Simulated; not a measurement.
# TlClO4, a composed functional: a self-consistent calculation at fixed positions

Program: an electronic-structure code (development build), plane waves with its own PAW datasets. The cell is strained, with displaced atoms. It was generated, and needn't be a real material.

## Input

Lengths are in Å, energies in eV and positions fractional. Keys for the starting density, mixing and convergence are left out.

```yaml
crystal:
  lattice:
    - [0.04122, 3.884933, 3.829295]
    - [3.99472, 0.041143, 3.829372]
    - [4.03608, 3.92637, -0.000217]
  atoms:
    - { symbol: Tl, position: [0.46848, 0.452294, 0.527157] }
    - { symbol: Cl, position: [0.987626, 0.044814, 0.018768] }
    - { symbol: O, position: [0.132648, 0.131966, 0.111963] }
    - { symbol: O, position: [0.587351, 0.148092, 0.123829] }
    - { symbol: O, position: [0.098208, 0.129001, 0.65152] }
    - { symbol: O, position: [0.125854, 0.617077, 0.077889] }
kpoints:
  mp_grid: { grid: [4, 4, 4], shift: [0.0, 0.5, 0.5] }
magnetization:
  spin_polarized: false
scf:
  occupations: { method: fermi_dirac }
  lower_state_search: "off"
hamiltonian:
  pseudopotentials: { kind: paw }
  xc:
    exchange: { pbe: { weight: 1.0, kappa: 1.034, mu: 0.2527 } }
    correlation: pbe
basis:
  ecutwfc: 420
```

## Result

- Free energy: -14866.4938 eV per cell, -2477.7490 eV per atom (its zero depends on the PAW datasets)
- Energy extrapolated to zero smearing: -14866.4596 eV per cell
- Valence electrons: 44
- k-points at the start of the run: 32
- Spin: not polarised

Electrons near each atom are the smooth valence density's integral over a sphere (radii in Å: Tl 1.40, Cl 1.28, O 0.95). The spheres may overlap, only waves up to 11 Å⁻¹ are summed, and the values aren't ionic charges.

| Atom | Electrons |
|---|---|
| Tl 1 | 11.08 |
| Cl 2 | 7.58 |
| O 3 | 5.78 |
| O 4 | 5.41 |
| O 5 | 5.52 |
| O 6 | 5.32 |

Long-wave Fourier components of the smooth valence density, as its integral over the cell times exp(-iG·r), in electrons:

| h k l | d, Å | Re | Im |
|---|---|---|---|
| 0 0 1 | 4.536 | 4.66 | -4.22 |
| 1 1 1 | 4.535 | 1.31 | 4.44 |
| 0 1 0 | 4.474 | 1.79 | -12.3 |
| 1 0 0 | 4.474 | 2.40 | -9.36 |
| 0 1 1 | 3.994 | 11.4 | -0.65 |
| 1 0 1 | 3.884 | 13.2 | 0.24 |
| 1 1 0 | 3.829 | 11.1 | 3.39 |
| 1 1 2 | 2.814 | 7.99 | 3.17 |
| 1 0 -1 | 2.764 | 8.56 | -1.18 |
| 1 2 1 | 2.764 | 7.47 | 0.36 |
| 1 -1 0 | 2.756 | 8.92 | -0.22 |
| 0 1 -1 | 2.727 | 8.20 | 1.74 |
| 2 1 1 | 2.727 | 7.69 | 3.25 |
| 0 1 2 | 2.407 | -11.4 | -3.94 |

This state isn't known to be the ground state.
